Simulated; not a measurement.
# HgPdF3, r2SCAN: a self-consistent calculation at fixed positions

Program: an electronic-structure code (development build), plane waves with its own PAW datasets. The cell is a known structure type with other elements put in, at an estimated volume. It was generated, and needn't be a real material.

## Input

Lengths are in Å, energies in eV and positions fractional. Keys for the starting density, mixing and convergence are left out.

```yaml
crystal:
  lattice:
    - [3.99293, 0.0, 0.0]
    - [0.0, 3.99293, 0.0]
    - [0.0, 0.0, 3.99293]
  atoms:
    - { symbol: Hg, position: [0.5, 0.5, 0.5] }
    - { symbol: Pd, position: [0.0, 0.0, 0.0] }
    - { symbol: F, position: [0.5, 0.5, 0.0] }
    - { symbol: F, position: [0.0, 0.5, 0.5] }
    - { symbol: F, position: [0.5, 0.0, 0.5] }
kpoints:
  mp_grid: { grid: [5, 5, 5], shift: [0.5, 0.5, 0.5] }
magnetization:
  spin_polarized: false
scf:
  occupations: { method: fermi_dirac, width: 0.0233 }
  lower_state_search: "off"
hamiltonian:
  pseudopotentials: { kind: paw }
  xc: r2scan
basis:
  ecutwfc: 500
```

## Result

- Free energy: -23235.7183 eV per cell, -4647.1437 eV per atom (its zero depends on the PAW datasets)
- Energy extrapolated to zero smearing: -23235.7039 eV per cell
- Valence electrons: 59
- k-points at the start of the run: 10
- Spin: not polarised

Electrons near each atom are the smooth valence density's integral over a sphere (radii in Å: Hg 1.40, Pd 1.40, F 0.96). The spheres may overlap, only waves up to 11 Å⁻¹ are summed, and the values aren't ionic charges.

| Atom | Electrons |
|---|---|
| Hg 1 | 19.34 |
| Pd 2 | 16.91 |
| F 3 | 6.82 |
| F 4 | 6.82 |
| F 5 | 6.82 |

Long-wave Fourier components of the smooth valence density, as its integral over the cell times exp(-iG·r), in electrons:

| h k l | d, Å | Re | Im |
|---|---|---|---|
| 0 0 1 | 3.993 | -7.13 | 0.00 |
| 0 1 0 | 3.993 | -7.13 | 0.00 |
| 1 0 0 | 3.993 | -7.13 | 0.00 |
| 0 1 1 | 2.823 | 17.8 | 0.00 |
| 0 1 -1 | 2.823 | 17.8 | 0.00 |
| 1 0 1 | 2.823 | 17.8 | 0.00 |
| 1 0 -1 | 2.823 | 17.8 | 0.00 |
| 1 1 0 | 2.823 | 17.8 | 0.00 |
| 1 -1 0 | 2.823 | 17.8 | 0.00 |
| 1 1 1 | 2.305 | 13.3 | 0.00 |
| 1 1 -1 | 2.305 | 13.3 | 0.00 |
| 1 -1 1 | 2.305 | 13.3 | 0.00 |
| 1 -1 -1 | 2.305 | 13.3 | 0.00 |
| 0 0 2 | 1.996 | 27.5 | 0.00 |

This state isn't known to be the ground state.
